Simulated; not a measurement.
# Eu2Cl4, PBE +U: a self-consistent calculation at fixed positions

Program: an electronic-structure code (development build), plane waves with its own PAW datasets. The cell is a known structure type with other elements put in, at an estimated volume. It was generated, and needn't be a real material.

## Input

Lengths are in Å, energies in eV and positions fractional. Keys for the starting density, mixing and convergence are left out.

```yaml
crystal:
  lattice:
    - [3.43779054, 3.43779054, 0.0]
    - [-3.43779054, 3.43779054, 0.0]
    - [0.0, 0.0, 6.87558107]
  atoms:
    - { symbol: Eu, position: [0.0, 0.0, 0.0], spin: 7.0 }
    - { symbol: Eu, position: [0.5, 0.5, 0.5], spin: 7.0 }
    - { symbol: Cl, position: [0.5, 0.0, 0.25] }
    - { symbol: Cl, position: [0.0, 0.5, 0.75] }
    - { symbol: Cl, position: [0.5, 0.0, 0.75] }
    - { symbol: Cl, position: [0.0, 0.5, 0.25] }
kpoints:
  mp_grid: { grid: [4, 4, 3], shift: [0.5, 0.5, 0.0] }
magnetization:
  spin_polarized: true
scf:
  occupations: { method: fermi_dirac }
hamiltonian:
  pseudopotentials: { kind: paw }
  xc: pbe
  hubbard:
    projectors: all-electron-ortho-atomic
    sites: [{ species: Eu, l: f, u_eff: 4.57 }]
basis:
  ecutwfc: 420
```

## Result

- Free energy: -21865.0383 eV per cell, -3644.1730 eV per atom (its zero depends on the PAW datasets)
- Energy extrapolated to zero smearing: -21865.0383 eV per cell
- Valence electrons: 62
- k-points at the start of the run: 6
- Spin: collinear
- Total spin moment of the cell: about 14.0 μB

Electrons near each atom are the smooth valence density's integral over a sphere (radii in Å: Eu 1.40, Cl 1.28). The spheres may overlap, only waves up to 11 Å⁻¹ are summed, and the values aren't ionic charges. The spin moments are the program's own, from other spheres that don't overlap.

| Atom | Electrons | Spin moment, μB |
|---|---|---|
| Eu 1 | 14.80 | 6.89 |
| Eu 2 | 14.80 | 6.89 |
| Cl 3 | 6.27 | -0.01 |
| Cl 4 | 6.27 | -0.01 |
| Cl 5 | 6.27 | -0.01 |
| Cl 6 | 6.27 | -0.01 |

Long-wave Fourier components of the smooth valence density, as the integral over the cell of the density times exp(-iG·r), in electrons:

| h k l | d, Å | Re | Im |
|---|---|---|---|
| 0 1 1 | 3.970 | 23.9 | 0.00 |
| 0 1 -1 | 3.970 | 23.9 | 0.00 |
| 1 0 1 | 3.970 | 23.9 | 0.00 |
| 1 0 -1 | 3.970 | 23.9 | 0.00 |
| 1 1 0 | 3.438 | 4.92 | 0.00 |
| 1 -1 0 | 3.438 | 4.92 | 0.00 |
| 0 0 2 | 3.438 | 4.92 | 0.00 |
| 0 2 0 | 2.431 | 25.7 | 0.00 |
| 2 0 0 | 2.431 | 25.7 | 0.00 |
| 1 1 2 | 2.431 | 25.7 | 0.00 |
| 1 1 -2 | 2.431 | 25.7 | 0.00 |
| 1 -1 2 | 2.431 | 25.7 | 0.00 |
| 1 -1 -2 | 2.431 | 25.7 | 0.00 |
| 1 2 1 | 2.073 | 12.9 | 0.00 |

This state isn't known to be the ground state.
